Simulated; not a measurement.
# Nd4Au2P4O2, PBE: a self-consistent calculation at fixed positions

Program: an electronic-structure code (development build), plane waves with its own PAW datasets. The cell is strained, with displaced atoms. It was generated, and needn't be a real material.

## Input

Lengths are in Å, energies in eV and positions fractional. Keys for the starting density, mixing and convergence are left out.

```yaml
crystal:
  lattice:
    - [-0.025547, 4.249752, 0.012803]
    - [7.615743, -2.17046, 0.065791]
    - [-1.09368, 2.108231, -7.58825]
  atoms:
    - { symbol: Nd, position: [0.139819, 0.9484, 0.703608] }
    - { symbol: Nd, position: [0.846153, 0.04668, 0.321492] }
    - { symbol: Nd, position: [0.177297, 0.631946, 0.267144] }
    - { symbol: Nd, position: [0.824794, 0.364956, 0.735664] }
    - { symbol: Au, position: [0.402154, 0.678406, 0.884751] }
    - { symbol: Au, position: [0.56105, 0.30224, 0.123995] }
    - { symbol: P, position: [0.152921, 0.261443, 0.96444] }
    - { symbol: P, position: [0.845487, 0.737899, 0.019823] }
    - { symbol: P, position: [0.549971, 0.649508, 0.547268] }
    - { symbol: P, position: [0.455791, 0.368005, 0.448697] }
    - { symbol: O, position: [0.254694, 0.929806, 0.378011] }
    - { symbol: O, position: [0.760203, 0.072328, 0.637469] }
kpoints:
  mp_grid: { grid: [5, 3, 3], shift: [0.5, 0.0, 0.0] }
magnetization:
  spin_polarized: false
scf:
  occupations: { method: cold, width: 0.0372 }
  lower_state_search: "off"
hamiltonian:
  pseudopotentials: { kind: paw }
  xc: pbe
basis:
  ecutwfc: 420
```

## Result

- Free energy: -59787.1969 eV per cell, -4982.2664 eV per atom (its zero depends on the PAW datasets)
- Energy extrapolated to zero smearing: -59787.1967 eV per cell
- Valence electrons: 126
- k-points at the start of the run: 23
- Spin: not polarised

Electrons near each atom are the smooth valence density's integral over a sphere (radii in Å: Nd 1.40, Au 1.40, P 1.39, O 0.95). The spheres may overlap, only waves up to 11 Å⁻¹ are summed, and the values aren't ionic charges.

| Atom | Electrons |
|---|---|
| Nd 1 | 11.51 |
| Nd 2 | 11.50 |
| Nd 3 | 11.54 |
| Nd 4 | 11.57 |
| Au 5 | 18.07 |
| Au 6 | 18.02 |
| P 7 | 4.69 |
| P 8 | 4.74 |
| P 9 | 4.66 |
| P 10 | 4.69 |
| O 11 | 5.65 |
| O 12 | 5.66 |

Long-wave Fourier components of the smooth valence density, as the integral over the cell of the density times exp(-iG·r), in electrons:

| h k l | d, Å | Re | Im |
|---|---|---|---|
| 0 0 1 | 7.584 | 6.83 | 0.72 |
| 0 1 0 | 7.516 | -2.02 | -0.38 |
| 0 1 -1 | 5.792 | -10.5 | -0.16 |
| 0 1 1 | 4.978 | -24.9 | -0.01 |
| 1 -1 1 | 3.996 | -7.57 | -1.15 |
| 1 0 0 | 3.983 | -8.43 | -2.39 |
| 1 -1 0 | 3.926 | -9.24 | 0.61 |
| 1 0 1 | 3.891 | -14.9 | 0.10 |
| 0 0 2 | 3.792 | -17.9 | 2.83 |
| 0 2 0 | 3.758 | -7.82 | -1.97 |
| 0 1 -2 | 3.611 | 19.4 | 1.57 |
| 0 2 -1 | 3.589 | -21.6 | -3.15 |
| 1 -2 1 | 3.252 | 40.8 | -1.90 |
| 1 0 -1 | 3.248 | -12.9 | -5.34 |

This state isn't known to be the ground state. Spin polarisation was switched off, and a magnetic state may lie much lower.
